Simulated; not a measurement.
# Co2Sc4, a composed functional: a self-consistent calculation at fixed positions

Program: an electronic-structure code (development build), plane waves with its own PAW datasets. The cell is strained, with displaced atoms. It was generated, and needn't be a real material.

## Input

Lengths are in Å, energies in eV and positions fractional. Keys for the starting density, mixing and convergence are left out.

```yaml
crystal:
  lattice:
    - [-3.164816, 3.045766, 2.779844]
    - [3.092614, -3.187346, 2.858595]
    - [3.116512, 3.139042, -2.940552]
  atoms:
    - { symbol: Co, position: [0.258518, 0.250473, 0.990416] }
    - { symbol: Co, position: [0.747996, 0.731159, 0.004304] }
    - { symbol: Sc, position: [0.672822, 0.17642, 0.859508] }
    - { symbol: Sc, position: [0.204721, 0.349594, 0.49779] }
    - { symbol: Sc, position: [0.33998, 0.842781, 0.159932] }
    - { symbol: Sc, position: [0.842872, 0.670201, 0.512189] }
kpoints:
  mp_grid: { grid: [3, 3, 3], shift: [0, 0, 0] }
magnetization:
  spin_polarized: false
scf:
  occupations: { method: gaussian, width: 0.0176 }
hamiltonian:
  pseudopotentials: { kind: paw }
  xc:
    exchange: hjs_pbesol
    correlation: pbesol
    exx: { coeff: 0.289, omega: 0.191 }
basis:
  ecutwfc: 420
```

## Result

The hybrid ran on the mesh above. Its free energy and density were then corrected to a 5×5×4 mesh, by adding the change that a PBEsol run showed between the two meshes.

- Free energy: -18682.6300 eV per cell, -3113.7717 eV per atom (its zero depends on the PAW datasets)
- Valence electrons: 78
- k-points at the start of the run: 14
- Spin: not polarised

Electrons near each atom are the smooth valence density's integral over a sphere (radii in Å: Co 1.39, Sc 1.40). The spheres may overlap, only waves up to 11 Å⁻¹ are summed, and the values aren't ionic charges.

| Atom | Electrons |
|---|---|
| Co 1 | 16.86 |
| Co 2 | 16.87 |
| Sc 3 | 9.58 |
| Sc 4 | 9.58 |
| Sc 5 | 9.54 |
| Sc 6 | 9.58 |

Long-wave Fourier components of the smooth valence density, as its integral over the cell times exp(-iG·r), in electrons:

| h k l | d, Å | Re | Im |
|---|---|---|---|
| 1 -1 0 | 4.415 | 22.0 | -3.45 |
| 0 0 1 | 4.343 | 22.7 | 0.43 |
| 0 1 -1 | 4.273 | -0.39 | -0.42 |
| 1 0 -1 | 4.227 | -1.77 | 0.94 |
| 0 1 0 | 4.117 | -2.33 | -0.05 |
| 1 0 0 | 4.059 | -2.29 | -0.64 |
| 1 -1 -1 | 3.103 | 10.7 | -2.68 |
| 1 -1 1 | 3.089 | 11.8 | -0.54 |
| 1 1 -1 | 2.816 | -1.16 | -3.08 |
| 1 -2 1 | 2.530 | 12.1 | -0.19 |
| 0 1 -2 | 2.527 | -20.1 | -0.72 |
| 1 0 -2 | 2.522 | 11.2 | 0.68 |
| 2 -1 -1 | 2.502 | -15.5 | 2.05 |
| 1 -2 0 | 2.501 | -17.7 | 0.13 |

This state isn't known to be the ground state.
